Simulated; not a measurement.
# AuF5Cu, r2SCAN: a self-consistent calculation at fixed positions

Program: an electronic-structure code (development build), plane waves with its own PAW datasets. The cell is strained, with displaced atoms. It was generated, and needn't be a real material.

## Input

Lengths are in Å, energies in eV and positions fractional. Keys for the starting density, mixing and convergence are left out.

```yaml
crystal:
  lattice:
    - [5.705593, -0.099765, -0.011212]
    - [-0.05659, 4.601097, -0.104571]
    - [-0.569447, -1.095662, 3.629075]
  atoms:
    - { symbol: Au, position: [0.005119, 0.917909, 0.941252] }
    - { symbol: F, position: [0.149951, 0.261575, 0.832957] }
    - { symbol: F, position: [0.870416, 0.734998, 0.240812] }
    - { symbol: F, position: [0.487639, 0.51184, 0.548629] }
    - { symbol: F, position: [0.677172, 0.165855, 0.922654] }
    - { symbol: F, position: [0.297277, 0.842265, 0.05386] }
    - { symbol: Cu, position: [0.512759, 0.48817, 0.991854] }
kpoints:
  mp_grid: { grid: [3, 4, 5], shift: [0.5, 0.5, 0.0] }
magnetization:
  spin_polarized: false
scf:
  occupations: { method: fermi_dirac }
  lower_state_search: "off"
hamiltonian:
  pseudopotentials: { kind: paw }
  xc: r2scan
basis:
  ecutwfc: 500
```

## Result

- Free energy: -23836.5636 eV per cell, -3405.2234 eV per atom (its zero depends on the PAW datasets)
- Energy extrapolated to zero smearing: -23836.5264 eV per cell
- Valence electrons: 73
- k-points at the start of the run: 30
- Spin: not polarised

Electrons near each atom are the smooth valence density's integral over a sphere (radii in Å: Au 1.40, F 0.96, Cu 1.40). The spheres may overlap, only waves up to 11 Å⁻¹ are summed, and the values aren't ionic charges.

| Atom | Electrons |
|---|---|
| Au 1 | 18.56 |
| F 2 | 6.73 |
| F 3 | 6.78 |
| F 4 | 6.77 |
| F 5 | 6.75 |
| F 6 | 6.88 |
| Cu 7 | 19.38 |

Long-wave Fourier components of the smooth valence density, as its integral over the cell times exp(-iG·r), in electrons:

| h k l | d, Å | Re | Im |
|---|---|---|---|
| 1 0 0 | 5.628 | -4.09 | -0.55 |
| 0 1 0 | 4.369 | -4.29 | 6.13 |
| 0 0 1 | 3.602 | 35.9 | 7.37 |
| 1 -1 0 | 3.591 | 29.1 | -10.2 |
| 0 1 -1 | 3.340 | -6.26 | -0.09 |
| 1 1 0 | 3.327 | 29.1 | 6.62 |
| 1 0 -1 | 3.285 | -3.93 | -1.69 |
| 1 1 -1 | 2.993 | 21.6 | -2.85 |
| 1 0 1 | 2.832 | 3.38 | -1.17 |
| 2 0 0 | 2.814 | 20.5 | -3.13 |
| 1 -1 1 | 2.765 | 4.64 | -2.93 |
| 2 -1 0 | 2.455 | 1.99 | -4.31 |
| 0 1 1 | 2.431 | 13.7 | 2.06 |
| 2 0 -1 | 2.416 | -1.41 | -10.6 |

This state isn't known to be the ground state.
